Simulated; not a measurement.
# Pb2Ga4O8, PBE: a self-consistent calculation at fixed positions

Program: an electronic-structure code (development build), plane waves with its own PAW datasets. The cell is a slab in vacuum. It was generated, and needn't be a real material.

## Input

Lengths are in Å, energies in eV and positions fractional. Keys for the starting density, mixing and convergence are left out.

```yaml
crystal:
  lattice:
    - [5.303487, 0.0, 0.0]
    - [-2.592277, 9.768633, 0.0]
    - [0.0, 0.0, 20.25858333]
  atoms:
    - { symbol: Pb, position: [0.146018, 0.201566, 0.45233294] }
    - { symbol: Pb, position: [0.209806, 0.580645, 0.55396932] }
    - { symbol: Ga, position: [0.497337, 0.973341, 0.48299622] }
    - { symbol: Ga, position: [0.874583, 0.812125, 0.53047358] }
    - { symbol: Ga, position: [0.759896, 0.494828, 0.45676013] }
    - { symbol: Ga, position: [0.634123, 0.270289, 0.5589463] }
    - { symbol: O, position: [0.39966, 0.037074, 0.41957524] }
    - { symbol: O, position: [0.524735, 0.351113, 0.49011483] }
    - { symbol: O, position: [0.23541, 0.850227, 0.53340796] }
    - { symbol: O, position: [0.082255, 0.46103, 0.43761385] }
    - { symbol: O, position: [0.716355, 0.803163, 0.44404507] }
    - { symbol: O, position: [0.96566, 0.366447, 0.58042476] }
    - { symbol: O, position: [0.843746, 0.620285, 0.52037454] }
    - { symbol: O, position: [0.650736, 0.094841, 0.55234583] }
kpoints:
  mp_grid: { grid: [4, 2, 1], shift: [0.0, 0.5, 0.0] }
magnetization:
  spin_polarized: false
scf:
  occupations: { method: fermi_dirac, width: 0.0637 }
  lower_state_search: "off"
hamiltonian:
  pseudopotentials: { kind: paw }
  xc: pbe
efield:
  axis: 3
  dipole_correction: true
basis:
  ecutwfc: 420
```

## Result

- Free energy: -43476.1746 eV per cell, -3105.4410 eV per atom (its zero depends on the PAW datasets)
- Energy extrapolated to zero smearing: -43476.1740 eV per cell
- Valence electrons: 128
- k-points at the start of the run: 4
- Spin: not polarised

Electrons near each atom are the smooth valence density's integral over a sphere (radii in Å: Pb 1.40, Ga 1.40, O 0.95). The spheres may overlap, only waves up to 11 Å⁻¹ are summed, and the values aren't ionic charges.

| Atom | Electrons |
|---|---|
| Pb 1 | 11.75 |
| Pb 2 | 11.91 |
| Ga 3 | 13.52 |
| Ga 4 | 12.50 |
| Ga 5 | 13.01 |
| Ga 6 | 13.09 |
| O 7 | 5.75 |
| O 8 | 5.78 |
| O 9 | 5.64 |
| O 10 | 5.51 |
| O 11 | 5.41 |
| O 12 | 5.59 |
| O 13 | 5.77 |
| O 14 | 5.65 |

Long-wave Fourier components of the smooth valence density, as the integral over the cell of the density times exp(-iG·r), in electrons:

| h k l | d, Å | Re | Im |
|---|---|---|---|
| 0 0 1 | 20.259 | -121 | 1.93 |
| 0 0 2 | 10.129 | 101 | -3.49 |
| 0 1 0 | 9.769 | -5.70 | -5.95 |
| 0 1 1 | 8.799 | 4.05 | 0.75 |
| 0 1 -1 | 8.799 | 5.97 | 8.31 |
| 0 1 2 | 7.032 | -0.79 | 5.44 |
| 0 1 -2 | 7.032 | -5.37 | -6.83 |
| 0 0 3 | 6.753 | -72.4 | 4.42 |
| 0 1 3 | 5.555 | -3.88 | -10.6 |
| 0 1 -3 | 5.555 | 4.55 | 1.80 |
| 1 0 0 | 5.126 | -1.06 | 12.7 |
| 1 -1 0 | 5.110 | -20.2 | -16.4 |
| 0 0 4 | 5.065 | 41.5 | -4.66 |
| 1 0 1 | 4.970 | -1.37 | -10.6 |

This state isn't known to be the ground state.
